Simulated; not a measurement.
# La4Sn2Se10, PBE: a self-consistent calculation at fixed positions

Program: an electronic-structure code (development build), plane waves with its own PAW datasets. The cell is a known structure type with other elements put in, at an estimated volume. It was generated, and needn't be a real material.

## Input

Lengths are in Å, energies in eV and positions fractional. Keys for the starting density, mixing and convergence are left out.

```yaml
crystal:
  lattice:
    - [8.201829, 0.0, 0.0]
    - [0.0, 11.838257, 0.0]
    - [0.0, 0.0, 4.14434]
  atoms:
    - { symbol: La, position: [0.43909, 0.16988, 0.5] }
    - { symbol: La, position: [0.56091, 0.83012, 0.5] }
    - { symbol: La, position: [0.93909, 0.33012, 0.5] }
    - { symbol: La, position: [0.06091, 0.66988, 0.5] }
    - { symbol: Sn, position: [0.0, 0.0, 0.0] }
    - { symbol: Sn, position: [0.5, 0.5, 0.0] }
    - { symbol: Se, position: [0.8162, 0.0772, 0.5] }
    - { symbol: Se, position: [0.1838, 0.9228, 0.5] }
    - { symbol: Se, position: [0.3162, 0.4228, 0.5] }
    - { symbol: Se, position: [0.6838, 0.5772, 0.5] }
    - { symbol: Se, position: [0.1544, 0.20048, 0.0] }
    - { symbol: Se, position: [0.8456, 0.79952, 0.0] }
    - { symbol: Se, position: [0.6544, 0.29952, 0.0] }
    - { symbol: Se, position: [0.3456, 0.70048, 0.0] }
    - { symbol: Se, position: [0.5, 0.0, 0.0] }
    - { symbol: Se, position: [0.0, 0.5, 0.0] }
kpoints:
  mp_grid: { grid: [3, 2, 4], shift: [0.5, 0.0, 0.0] }
magnetization:
  spin_polarized: false
scf:
  occupations: { method: fermi_dirac }
  lower_state_search: "off"
hamiltonian:
  pseudopotentials: { kind: paw }
  xc: pbe
basis:
  ecutwfc: 420
```

## Result

- Free energy: -91762.0055 eV per cell, -5735.1253 eV per atom (its zero depends on the PAW datasets)
- Energy extrapolated to zero smearing: -91761.9724 eV per cell
- Valence electrons: 232
- k-points at the start of the run: 12
- Spin: not polarised

Electrons near each atom are the smooth valence density's integral over a sphere (radii in Å: La 1.40, Sn 1.40, Se 1.40). The spheres may overlap, only waves up to 11 Å⁻¹ are summed, and the values aren't ionic charges.

| Atom | Electrons |
|---|---|
| La 1 | 8.19 |
| La 2 | 8.19 |
| La 3 | 8.19 |
| La 4 | 8.19 |
| Sn 5 | 12.20 |
| Sn 6 | 12.20 |
| Se 7 | 15.03 |
| Se 8 | 15.03 |
| Se 9 | 15.03 |
| Se 10 | 15.03 |
| Se 11 | 15.10 |
| Se 12 | 15.10 |
| Se 13 | 15.10 |
| Se 14 | 15.10 |
| Se 15 | 15.15 |
| Se 16 | 15.15 |

Long-wave Fourier components of the smooth valence density, as its integral over the cell times exp(-iG·r), in electrons:

| h k l | d, Å | Re | Im |
|---|---|---|---|
| 1 1 0 | 6.742 | 10.7 | 0.00 |
| 1 -1 0 | 6.742 | 10.7 | 0.00 |
| 0 2 0 | 5.919 | 20.8 | 0.00 |
| 1 2 0 | 4.800 | 6.03 | 0.00 |
| 1 -2 0 | 4.800 | -6.03 | 0.00 |
| 0 0 1 | 4.144 | 21.7 | 0.00 |
| 2 0 0 | 4.101 | 10.2 | 0.00 |
| 2 1 0 | 3.875 | -13.5 | 0.00 |
| 2 -1 0 | 3.875 | 13.5 | 0.00 |
| 1 3 0 | 3.556 | -6.52 | 0.00 |
| 1 -3 0 | 3.556 | -6.52 | 0.00 |
| 1 1 1 | 3.531 | -5.58 | 0.00 |
| 1 1 -1 | 3.531 | -5.58 | 0.00 |
| 1 -1 1 | 3.531 | -5.58 | 0.00 |

This state isn't known to be the ground state.
